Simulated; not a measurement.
# Y2Mn2O6, PBEsol +U: a self-consistent calculation at fixed positions

Program: an electronic-structure code (development build), plane waves with its own PAW datasets. The cell matches entry 2300162 of the Crystallography Open Database, at 0.984 times its volume per atom.

## Input

Lengths are in Å, energies in eV and positions fractional. Keys for the starting density, mixing and convergence are left out.

```yaml
crystal:
  lattice:
    - [3.61016474, 0.0, 0.0]
    - [-1.80508734, 3.12649688, 0.0]
    - [0.0, 0.0, 11.29111938]
  atoms:
    - { symbol: "Y", position: [0.0, 0.0, 0.0], spin: 0.6 }
    - { symbol: "Y", position: [0.0, 0.0, 0.5], spin: 0.6 }
    - { symbol: Mn, position: [0.33333, 0.66667, 0.25], spin: 0.05 }
    - { symbol: Mn, position: [0.66666, 0.33333, 0.75], spin: -0.05 }
    - { symbol: O, position: [0.0, 0.0, 0.25], spin: 0.6 }
    - { symbol: O, position: [0.0, 0.0, 0.75], spin: 0.6 }
    - { symbol: O, position: [0.33333, 0.66667, 0.08707], spin: 0.6 }
    - { symbol: O, position: [0.66666, 0.33333, 0.58707], spin: 0.6 }
    - { symbol: O, position: [0.33333, 0.66667, 0.41293], spin: 0.6 }
    - { symbol: O, position: [0.66667, 0.33334, 0.91293], spin: 0.6 }
kpoints:
  mp_grid: { grid: [6, 6, 2], shift: [0.0, 0.0, 0.0] }
magnetization:
  spin_polarized: true
scf:
  occupations: { method: fermi_dirac }
hamiltonian:
  pseudopotentials: { kind: paw }
  xc: pbesol
  hubbard:
    projectors: all-electron-ortho-atomic
    sites: [{ species: Mn, l: d, u_eff: 2.48 }]
basis:
  ecutwfc: 420
```

## Result

- Free energy: -18701.8402 eV per cell, -1870.1840 eV per atom (its zero depends on the PAW datasets)
- Valence electrons: 88
- Spin: collinear
- Total spin moment of the cell: about 0.0 μB

Electrons near each atom are the smooth valence density's integral over a sphere (radii in Å: Y 1.40, Mn 1.40, O 0.95). The spheres may overlap, only waves up to 11 Å⁻¹ are summed, and the values aren't ionic charges. The spin moments are the program's own, from other spheres that don't overlap.

| Atom | Electrons | Spin moment, μB |
|---|---|---|
| Y 1 | 8.98 | 0.00 |
| Y 2 | 8.98 | 0.00 |
| Mn 3 | 15.03 | -3.21 |
| Mn 4 | 15.03 | 3.21 |
| O 5 | 5.61 | 0.00 |
| O 6 | 5.61 | 0.00 |
| O 7 | 5.76 | -0.01 |
| O 8 | 5.76 | 0.01 |
| O 9 | 5.76 | -0.01 |
| O 10 | 5.76 | 0.01 |

Long-wave Fourier components of the smooth valence density, as its integral over the cell times exp(-iG·r), in electrons:

| h k l | d, Å | Re | Im |
|---|---|---|---|
| 0 0 2 | 5.646 | -10.1 | 0.00 |
| 1 -1 0 | 3.127 | 0.52 | 0.00 |
| 0 1 0 | 3.127 | 0.52 | 0.00 |
| 1 0 0 | 3.127 | 0.52 | 0.00 |
| 0 1 1 | 3.013 | 26.0 | 0.00 |
| 0 1 -1 | 3.013 | -26.0 | 0.00 |
| 1 0 1 | 3.013 | -26.0 | 0.00 |
| 1 0 -1 | 3.013 | 26.0 | 0.00 |
| 1 -1 1 | 3.013 | 26.0 | 0.00 |
| 1 -1 -1 | 3.013 | -26.0 | 0.00 |
| 0 0 4 | 2.823 | 28.1 | 0.00 |
| 0 1 2 | 2.735 | 6.75 | 0.00 |
| 0 1 -2 | 2.735 | 6.75 | 0.00 |
| 1 0 2 | 2.735 | 6.75 | 0.00 |

This state isn't known to be the ground state.
